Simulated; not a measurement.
# LiBa2OsO6, PBE with spin-orbit coupling: a self-consistent calculation at fixed positions

Program: an electronic-structure code (development build), plane waves with its own PAW datasets. The cell matches entry 1535156 of the Crystallography Open Database, at 0.998 times its volume per atom.

## Input

Lengths are in Å, energies in eV and positions fractional. Keys for the starting density, mixing and convergence are left out.

```yaml
crystal:
  lattice:
    - [0.0, 4.049243, 4.049243]
    - [4.049243, 0.0, 4.049243]
    - [4.049243, 4.049243, 0.0]
  atoms:
    - { symbol: Li, position: [0.5, 0.5, 0.5] }
    - { symbol: Ba, position: [0.25, 0.25, 0.25] }
    - { symbol: Ba, position: [0.75, 0.75, 0.75] }
    - { symbol: Os, position: [0.0, 0.0, 0.0] }
    - { symbol: O, position: [0.767, 0.233, 0.233] }
    - { symbol: O, position: [0.233, 0.767, 0.233] }
    - { symbol: O, position: [0.233, 0.767, 0.767] }
    - { symbol: O, position: [0.767, 0.233, 0.767] }
    - { symbol: O, position: [0.233, 0.233, 0.767] }
    - { symbol: O, position: [0.767, 0.767, 0.233] }
kpoints:
  mp_grid: { grid: [4, 4, 4], shift: [0.0, 0.0, 0.0] }
magnetization:
  noncollinear: true
  spin_orbit: true
scf:
  occupations: { method: cold, width: 0.0285 }
hamiltonian:
  pseudopotentials: { kind: paw_fr }
  xc: pbe
basis:
  ecutwfc: 420
```

## Result

- Free energy: -26937.5921 eV per cell, -2693.7592 eV per atom (its zero depends on the PAW datasets)
- Energy extrapolated to zero smearing: -26937.5926 eV per cell
- Valence electrons: 75
- k-points at the start of the run: 8
- Spin: spinor wavefunctions, with every site's spin moment under 0.01 μB

Electrons near each atom are the smooth valence density's integral over a sphere (radii in Å: Li 1.40, Ba 1.40, Os 1.40, O 0.95). The spheres may overlap, only waves up to 11 Å⁻¹ are summed, and the values aren't ionic charges.

| Atom | Electrons |
|---|---|
| Li 1 | 3.05 |
| Ba 2 | 7.39 |
| Ba 3 | 7.39 |
| Os 4 | 16.17 |
| O 5 | 5.70 |
| O 6 | 5.70 |
| O 7 | 5.70 |
| O 8 | 5.70 |
| O 9 | 5.70 |
| O 10 | 5.70 |

Long-wave Fourier components of the smooth valence density, as its integral over the cell times exp(-iG·r), in electrons:

| h k l | d, Å | Re | Im |
|---|---|---|---|
| 0 0 1 | 4.676 | 13.2 | 0.00 |
| 0 1 0 | 4.676 | 13.2 | 0.00 |
| 1 0 0 | 4.676 | 13.2 | 0.00 |
| 1 1 1 | 4.676 | 13.2 | 0.00 |
| 0 1 1 | 4.049 | 13.3 | 0.00 |
| 1 0 1 | 4.049 | 13.3 | 0.00 |
| 1 1 0 | 4.049 | 13.3 | 0.00 |
| 0 1 -1 | 2.863 | 8.11 | 0.00 |
| 1 0 -1 | 2.863 | 8.11 | 0.00 |
| 1 1 2 | 2.863 | 8.11 | 0.00 |
| 1 2 1 | 2.863 | 8.11 | 0.00 |
| 1 -1 0 | 2.863 | 8.11 | 0.00 |
| 2 1 1 | 2.863 | 8.11 | 0.00 |
| 0 1 2 | 2.442 | 4.47 | 0.00 |

This state isn't known to be the ground state.
